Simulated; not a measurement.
# ZnTe, PBE: a self-consistent calculation at fixed positions

Program: an electronic-structure code (development build), plane waves with its own PAW datasets. The cell matches entry 1010535 of the Crystallography Open Database, at 1.007 times its volume per atom.

## Input

Lengths are in Å, energies in eV and positions fractional. Keys for the starting density, mixing and convergence are left out.

```yaml
crystal:
  lattice:
    - [0.0, 3.041804, 3.041804]
    - [3.041804, 0.0, 3.041804]
    - [3.041804, 3.041804, 0.0]
  atoms:
    - { symbol: Zn, position: [0.0, 0.0, 0.0] }
    - { symbol: Te, position: [0.5, 0.5, 0.5] }
kpoints:
  mp_grid: { grid: [5, 5, 5], shift: [0.0, 0.0, 0.0] }
magnetization:
  spin_polarized: false
scf:
  occupations: { method: fermi_dirac }
  lower_state_search: "off"
hamiltonian:
  pseudopotentials: { kind: paw }
  xc: pbe
basis:
  ecutwfc: 420
```

## Result

- Free energy: -10299.1572 eV per cell, -5149.5786 eV per atom (its zero depends on the PAW datasets)
- Energy extrapolated to zero smearing: -10299.1313 eV per cell
- Valence electrons: 28
- k-points at the start of the run: 10
- Spin: not polarised

Electrons near each atom are the smooth valence density's integral over a sphere (radii in Å: Zn 1.40, Te 1.40). The spheres may overlap, only waves up to 11 Å⁻¹ are summed, and the values aren't ionic charges.

| Atom | Electrons |
|---|---|
| Zn 1 | 10.83 |
| Te 2 | 14.00 |

Long-wave Fourier components of the smooth valence density, as the integral over the cell of the density times exp(-iG·r), in electrons:

| h k l | d, Å | Re | Im |
|---|---|---|---|
| 0 0 1 | 3.512 | -1.57 | 0.00 |
| 0 1 0 | 3.512 | -1.57 | 0.00 |
| 1 0 0 | 3.512 | -1.57 | 0.00 |
| 1 1 1 | 3.512 | -1.57 | 0.00 |
| 0 1 1 | 3.042 | 17.9 | 0.00 |
| 1 0 1 | 3.042 | 17.9 | 0.00 |
| 1 1 0 | 3.042 | 17.9 | 0.00 |
| 0 1 -1 | 2.151 | 13.3 | 0.00 |
| 1 0 -1 | 2.151 | 13.3 | 0.00 |
| 1 1 2 | 2.151 | 13.3 | 0.00 |
| 1 2 1 | 2.151 | 13.3 | 0.00 |
| 1 -1 0 | 2.151 | 13.3 | 0.00 |
| 2 1 1 | 2.151 | 13.3 | 0.00 |
| 0 2 1 | 1.834 | 0.68 | 0.00 |

This state isn't known to be the ground state.
